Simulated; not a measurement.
# TeS2Fe2, PBE: a self-consistent calculation at fixed positions

Program: an electronic-structure code (development build), plane waves with its own PAW datasets. The cell is a known structure type with other elements put in, then strained and with its atoms displaced. It was generated, and needn't be a real material.

## Input

Lengths are in Å, energies in eV and positions fractional. Keys for the starting density, mixing and convergence are left out.

```yaml
crystal:
  lattice:
    - [-0.023813, 3.740091, -0.122862]
    - [3.488853, -0.023813, 0.082954]
    - [1.601286, 2.05251, -5.883055]
  atoms:
    - { symbol: Te, position: [0.015972, 0.99579, 0.999184] }
    - { symbol: S, position: [0.236434, 0.756643, 0.506392] }
    - { symbol: S, position: [0.743668, 0.252892, 0.503813] }
    - { symbol: Fe, position: [0.343478, 0.342774, 0.338654] }
    - { symbol: Fe, position: [0.672286, 0.657127, 0.671441] }
kpoints:
  mp_grid: { grid: [5, 5, 3], shift: [0.5, 0.5, 0.0] }
magnetization:
  spin_polarized: false
scf:
  occupations: { method: fermi_dirac }
  lower_state_search: "off"
hamiltonian:
  pseudopotentials: { kind: paw }
  xc: pbe
basis:
  ecutwfc: 420
```

## Result

- Free energy: -17742.1591 eV per cell, -3548.4318 eV per atom (its zero depends on the PAW datasets)
- Energy extrapolated to zero smearing: -17742.0773 eV per cell
- Valence electrons: 60
- k-points at the start of the run: 38
- Spin: not polarised

Electrons near each atom are the smooth valence density's integral over a sphere (radii in Å: Te 1.40, S 1.32, Fe 1.40). The spheres may overlap, only waves up to 11 Å⁻¹ are summed, and the values aren't ionic charges.

| Atom | Electrons |
|---|---|
| Te 1 | 13.96 |
| S 2 | 6.45 |
| S 3 | 6.41 |
| Fe 4 | 16.99 |
| Fe 5 | 17.06 |

Long-wave Fourier components of the smooth valence density, as its integral over the cell times exp(-iG·r), in electrons:

| h k l | d, Å | Re | Im |
|---|---|---|---|
| 0 0 1 | 5.849 | -10.5 | 0.84 |
| 1 0 1 | 3.626 | -1.52 | -0.03 |
| 1 0 0 | 3.491 | -1.96 | -0.41 |
| 0 1 0 | 3.383 | -3.08 | 0.27 |
| 0 1 1 | 3.300 | -0.70 | 0.65 |
| 0 0 2 | 2.925 | 3.07 | 0.48 |
| 1 0 2 | 2.790 | 30.6 | -3.28 |
| 0 1 -1 | 2.660 | 29.7 | 0.87 |
| 1 0 -1 | 2.613 | 29.1 | -1.27 |
| 1 -1 0 | 2.562 | 24.9 | -2.43 |
| 0 1 2 | 2.542 | 28.7 | -1.01 |
| 1 1 1 | 2.534 | 24.7 | -2.22 |
| 1 -1 1 | 2.417 | 1.49 | 0.06 |
| 1 1 2 | 2.335 | -0.80 | 0.70 |

This state isn't known to be the ground state.
